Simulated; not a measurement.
# K2Br2F8, a composed functional: a self-consistent calculation at fixed positions

Program: an electronic-structure code (development build), plane waves with its own PAW datasets. The cell is a slab in vacuum. It was generated, and needn't be a real material.

## Input

Lengths are in Å, energies in eV and positions fractional. Keys for the starting density, mixing and convergence are left out.

```yaml
crystal:
  lattice:
    - [6.842988, 0.0, 0.0]
    - [2.673047, -5.408571, 0.0]
    - [0.0, 0.0, 21.20945589]
  atoms:
    - { symbol: K, position: [0.975214, 0.023996, 0.40996568] }
    - { symbol: K, position: [0.755634, 0.636971, 0.5314931] }
    - { symbol: Br, position: [0.379967, 0.332572, 0.47125443] }
    - { symbol: Br, position: [0.112355, 0.939723, 0.58735463] }
    - { symbol: F, position: [0.406403, 0.471724, 0.52728411] }
    - { symbol: F, position: [0.65525, 0.535291, 0.4048495] }
    - { symbol: F, position: [0.607854, 0.033439, 0.43928861] }
    - { symbol: F, position: [0.332969, 0.001745, 0.58392436] }
    - { symbol: F, position: [0.234473, 0.53404, 0.40076464] }
    - { symbol: F, position: [0.0034, 0.850513, 0.51941318] }
    - { symbol: F, position: [0.118068, 0.318287, 0.47922785] }
    - { symbol: F, position: [0.889853, 0.209007, 0.59923536] }
kpoints:
  mp_grid: { grid: [3, 4, 1], shift: [0.0, 0.5, 0.0] }
magnetization:
  spin_polarized: false
scf:
  occupations: { method: fermi_dirac }
  lower_state_search: "off"
hamiltonian:
  pseudopotentials: { kind: paw }
  xc: { exchange: { pbe: 0.89, rpw86: 0.11 }, correlation: pbe }
efield:
  axis: 3
  dipole_correction: true
basis:
  ecutwfc: 420
```

## Result

- Free energy: -15111.8622 eV per cell, -1259.3219 eV per atom (its zero depends on the PAW datasets)
- Energy extrapolated to zero smearing: -15111.7398 eV per cell
- Valence electrons: 88
- k-points at the start of the run: 6
- Spin: not polarised

Electrons near each atom are the smooth valence density's integral over a sphere (radii in Å: K 1.40, Br 1.40, F 0.96). The spheres may overlap, only waves up to 11 Å⁻¹ are summed, and the values aren't ionic charges.

| Atom | Electrons |
|---|---|
| K 1 | 7.82 |
| K 2 | 7.82 |
| Br 3 | 8.23 |
| Br 4 | 7.75 |
| F 5 | 6.94 |
| F 6 | 6.58 |
| F 7 | 6.67 |
| F 8 | 6.77 |
| F 9 | 6.65 |
| F 10 | 6.76 |
| F 11 | 6.71 |
| F 12 | 6.78 |

Long-wave Fourier components of the smooth valence density, as its integral over the cell times exp(-iG·r), in electrons:

| h k l | d, Å | Re | Im |
|---|---|---|---|
| 0 0 1 | 21.209 | -78.9 | -2.69 |
| 0 0 2 | 10.605 | 55.2 | 4.22 |
| 0 0 3 | 7.070 | -25.4 | -3.82 |
| 1 0 0 | 6.135 | 7.28 | -5.04 |
| 1 0 1 | 5.893 | -4.20 | 7.95 |
| 1 0 -1 | 5.893 | -7.74 | 1.42 |
| 1 1 0 | 5.419 | 8.80 | 1.69 |
| 0 1 0 | 5.409 | 0.99 | -4.63 |
| 1 0 2 | 5.310 | -0.28 | -9.11 |
| 1 0 -2 | 5.310 | 5.80 | 1.50 |
| 0 0 4 | 5.302 | -0.76 | 1.40 |
| 1 1 1 | 5.251 | 1.79 | -1.80 |
| 1 1 -1 | 5.251 | -14.1 | -3.76 |
| 0 1 1 | 5.241 | 0.20 | 11.3 |

This state isn't known to be the ground state.
